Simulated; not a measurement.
# Sn2As2SrIYbBi2O4, PBE: a self-consistent calculation at fixed positions

Program: an electronic-structure code (development build), plane waves with its own PAW datasets. The cell is a stack of two films. It was generated, and needn't be a real material.

## Input

Lengths are in Å, energies in eV and positions fractional. Keys for the starting density, mixing and convergence are left out.

```yaml
crystal:
  lattice:
    - [4.025677, 0.022439, -0.02047]
    - [0.052165, 9.588618, 0.000311]
    - [-0.040429, 0.000264, 8.181598]
  atoms:
    - { symbol: Sn, position: [0.805508, 0.205875, 0.137879] }
    - { symbol: Sn, position: [0.296778, 0.898984, 0.176175] }
    - { symbol: As, position: [0.273248, 0.335356, 0.048727] }
    - { symbol: As, position: [0.818716, 0.731935, 0.320886] }
    - { symbol: Sr, position: [0.322998, 0.521427, 0.432602] }
    - { symbol: I, position: [0.950247, 0.734277, 0.640012] }
    - { symbol: Yb, position: [0.845644, 0.234516, 0.635287] }
    - { symbol: Bi, position: [0.382873, 0.976463, 0.8846] }
    - { symbol: Bi, position: [0.387976, 0.498302, 0.880216] }
    - { symbol: O, position: [0.896968, 0.111592, 0.877697] }
    - { symbol: O, position: [0.384002, 0.089585, 0.664016] }
    - { symbol: O, position: [0.894803, 0.380217, 0.895434] }
    - { symbol: O, position: [0.36298, 0.365441, 0.634785] }
kpoints:
  mp_grid: { grid: [5, 2, 3], shift: [0.5, 0.5, 0.5] }
magnetization:
  spin_polarized: false
scf:
  occupations: { method: fermi_dirac }
  lower_state_search: "off"
hamiltonian:
  pseudopotentials: { kind: paw }
  xc: pbe
basis:
  ecutwfc: 420
```

## Result

- Free energy: -73671.3204 eV per cell, -5667.0246 eV per atom (its zero depends on the PAW datasets)
- Energy extrapolated to zero smearing: -73671.1685 eV per cell
- Valence electrons: 163
- k-points at the start of the run: 15
- Spin: not polarised

Electrons near each atom are the smooth valence density's integral over a sphere (radii in Å: Sn 1.40, As 1.40, Sr 1.40, I 1.40, Yb 1.40, Bi 1.40, O 0.95). The spheres may overlap, only waves up to 11 Å⁻¹ are summed, and the values aren't ionic charges.

| Atom | Electrons |
|---|---|
| Sn 1 | 12.34 |
| Sn 2 | 12.27 |
| As 3 | 14.94 |
| As 4 | 14.02 |
| Sr 5 | 8.20 |
| I 6 | 15.16 |
| Yb 7 | 21.99 |
| Bi 8 | 12.88 |
| Bi 9 | 13.10 |
| O 10 | 5.58 |
| O 11 | 5.60 |
| O 12 | 5.66 |
| O 13 | 5.65 |

Long-wave Fourier components of the smooth valence density, as its integral over the cell times exp(-iG·r), in electrons:

| h k l | d, Å | Re | Im |
|---|---|---|---|
| 0 1 0 | 9.588 | -1.92 | -21.9 |
| 0 0 1 | 8.181 | 10.5 | 22.3 |
| 0 1 1 | 6.224 | 28.2 | -20.0 |
| 0 1 -1 | 6.223 | -13.8 | -14.8 |
| 0 2 0 | 4.794 | -25.7 | 8.44 |
| 0 2 1 | 4.136 | 32.7 | 25.2 |
| 0 2 -1 | 4.136 | 17.2 | 13.7 |
| 0 0 2 | 4.091 | -6.05 | -21.8 |
| 1 0 0 | 4.025 | 9.02 | -1.89 |
| 0 1 2 | 3.763 | -41.9 | -27.1 |
| 0 1 -2 | 3.762 | 12.6 | -3.68 |
| 1 1 0 | 3.726 | 7.27 | 5.95 |
| 1 -1 0 | 3.697 | -5.47 | 5.29 |
| 1 0 -1 | 3.626 | -13.2 | -24.6 |

This state isn't known to be the ground state.
